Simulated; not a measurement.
# H2, r2SCAN: a self-consistent calculation at fixed positions

Program: an electronic-structure code (development build), plane waves with its own PAW datasets. The system is an isolated atom, molecule or cluster in a periodic box.

## Input

Lengths are in Å, energies in eV and positions fractional. Keys for the starting density, mixing and convergence are left out.

```yaml
crystal:
  lattice:
    - [9.245724, 0.0, 0.0]
    - [0.0, 9.245724, 0.0]
    - [0.0, 0.0, 9.245724]
  atoms:
    - { symbol: H, position: [0.5, 0.5, 0.465722558], spin: 1.0 }
    - { symbol: H, position: [0.5, 0.5, 0.534277442], spin: 1.0 }
kpoints:
  mp_grid: { grid: [1, 1, 1], shift: [0.0, 0.0, 0.0] }
magnetization:
  spin_polarized: true
scf:
  occupations: { method: fermi_dirac, width: 0.027 }
hamiltonian:
  pseudopotentials: { kind: paw }
  xc: r2scan
basis:
  ecutwfc: 500
```

## Result

- Free energy: -31.6231 eV per cell, -15.8115 eV per atom (its zero depends on the PAW datasets)
- Energy extrapolated to zero smearing: -31.6231 eV per cell
- Valence electrons: 2
- k-points at the start of the run: 1
- Spin: collinear, with every site's spin moment under 0.01 μB

Electrons near each atom are the smooth valence density's integral over a sphere (radii in Å: H 0.66). The spheres may overlap, only waves up to 11 Å⁻¹ are summed, and the values aren't ionic charges.

| Atom | Electrons |
|---|---|
| H 1 | 0.91 |
| H 2 | 0.91 |

Long-wave Fourier components of the smooth valence density, as its integral over the cell times exp(-iG·r), in electrons:

| h k l | d, Å | Re | Im |
|---|---|---|---|
| 0 0 1 | 9.246 | -1.89 | 0.00 |
| 0 1 0 | 9.246 | -1.91 | 0.00 |
| 1 0 0 | 9.246 | -1.91 | 0.00 |
| 0 1 1 | 6.538 | 1.81 | 0.00 |
| 0 1 -1 | 6.538 | 1.81 | 0.00 |
| 1 0 1 | 6.538 | 1.81 | 0.00 |
| 1 0 -1 | 6.538 | 1.81 | 0.00 |
| 1 1 0 | 6.538 | 1.83 | 0.00 |
| 1 -1 0 | 6.538 | 1.83 | 0.00 |
| 1 1 1 | 5.338 | -1.73 | 0.00 |
| 1 1 -1 | 5.338 | -1.73 | 0.00 |
| 1 -1 1 | 5.338 | -1.73 | 0.00 |
| 1 -1 -1 | 5.338 | -1.73 | 0.00 |
| 0 0 2 | 4.623 | 1.60 | 0.00 |

This state isn't known to be the ground state.
